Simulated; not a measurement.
# CsHgN3B6, PBE: a self-consistent calculation at fixed positions

Program: an electronic-structure code (development build), plane waves with its own PAW datasets. The cell is a known structure type with other elements put in, then strained and with its atoms displaced. It was generated, and needn't be a real material.

## Input

Lengths are in Å, energies in eV and positions fractional. Keys for the starting density, mixing and convergence are left out.

```yaml
crystal:
  lattice:
    - [5.196246, -0.006369, -0.006503]
    - [-0.006369, 5.252203, 0.013276]
    - [-0.006503, 0.013276, 5.106746]
  atoms:
    - { symbol: Cs, position: [0.988118, 0.022173, 0.013619] }
    - { symbol: Hg, position: [0.498314, 0.518954, 0.497096] }
    - { symbol: "N", position: [0.987185, 0.513826, 0.483822] }
    - { symbol: "N", position: [0.488226, 0.979156, 0.506297] }
    - { symbol: "N", position: [0.502094, 0.521734, 0.004505] }
    - { symbol: B, position: [0.007404, 0.23825, 0.507357] }
    - { symbol: B, position: [0.001621, 0.756181, 0.485245] }
    - { symbol: B, position: [0.496191, 0.001264, 0.235283] }
    - { symbol: B, position: [0.507316, 0.003082, 0.759859] }
    - { symbol: B, position: [0.245526, 0.489471, 0.005393] }
    - { symbol: B, position: [0.752577, 0.498923, 0.005712] }
kpoints:
  mp_grid: { grid: [4, 4, 4], shift: [0.5, 0.5, 0.5] }
magnetization:
  spin_polarized: false
scf:
  occupations: { method: fermi_dirac }
  lower_state_search: "off"
hamiltonian:
  pseudopotentials: { kind: paw }
  xc: pbe
basis:
  ecutwfc: 420
```

## Result

- Free energy: -21554.3359 eV per cell, -1959.4851 eV per atom (its zero depends on the PAW datasets)
- Energy extrapolated to zero smearing: -21554.2430 eV per cell
- Valence electrons: 62
- k-points at the start of the run: 32
- Spin: not polarised

Electrons near each atom are the smooth valence density's integral over a sphere (radii in Å: Cs 1.40, Hg 1.40, N 1.02, B 1.15). The spheres may overlap, only waves up to 11 Å⁻¹ are summed, and the values aren't ionic charges.

| Atom | Electrons |
|---|---|
| Cs 1 | 6.83 |
| Hg 2 | 18.57 |
| N 3 | 5.33 |
| N 4 | 5.36 |
| N 5 | 5.42 |
| B 6 | 2.86 |
| B 7 | 3.52 |
| B 8 | 3.07 |
| B 9 | 3.36 |
| B 10 | 3.22 |
| B 11 | 3.37 |

Long-wave Fourier components of the smooth valence density, as its integral over the cell times exp(-iG·r), in electrons:

| h k l | d, Å | Re | Im |
|---|---|---|---|
| 0 1 0 | 5.252 | -14.7 | 2.42 |
| 1 0 0 | 5.196 | -14.9 | 0.28 |
| 0 0 1 | 5.107 | -14.7 | -1.41 |
| 1 -1 0 | 3.698 | 11.5 | 2.70 |
| 1 1 0 | 3.689 | 11.2 | -2.99 |
| 0 1 1 | 3.671 | 11.5 | -2.14 |
| 0 1 -1 | 3.652 | 10.9 | -3.51 |
| 1 0 -1 | 3.647 | 11.2 | 1.24 |
| 1 0 1 | 3.638 | 11.0 | 0.00 |
| 1 -1 -1 | 3.003 | 0.15 | 0.25 |
| 1 1 1 | 2.993 | -0.13 | 0.85 |
| 1 1 -1 | 2.988 | -0.25 | 1.61 |
| 1 -1 1 | 2.988 | -0.38 | -0.52 |
| 0 2 0 | 2.626 | 23.9 | -3.74 |

This state isn't known to be the ground state.
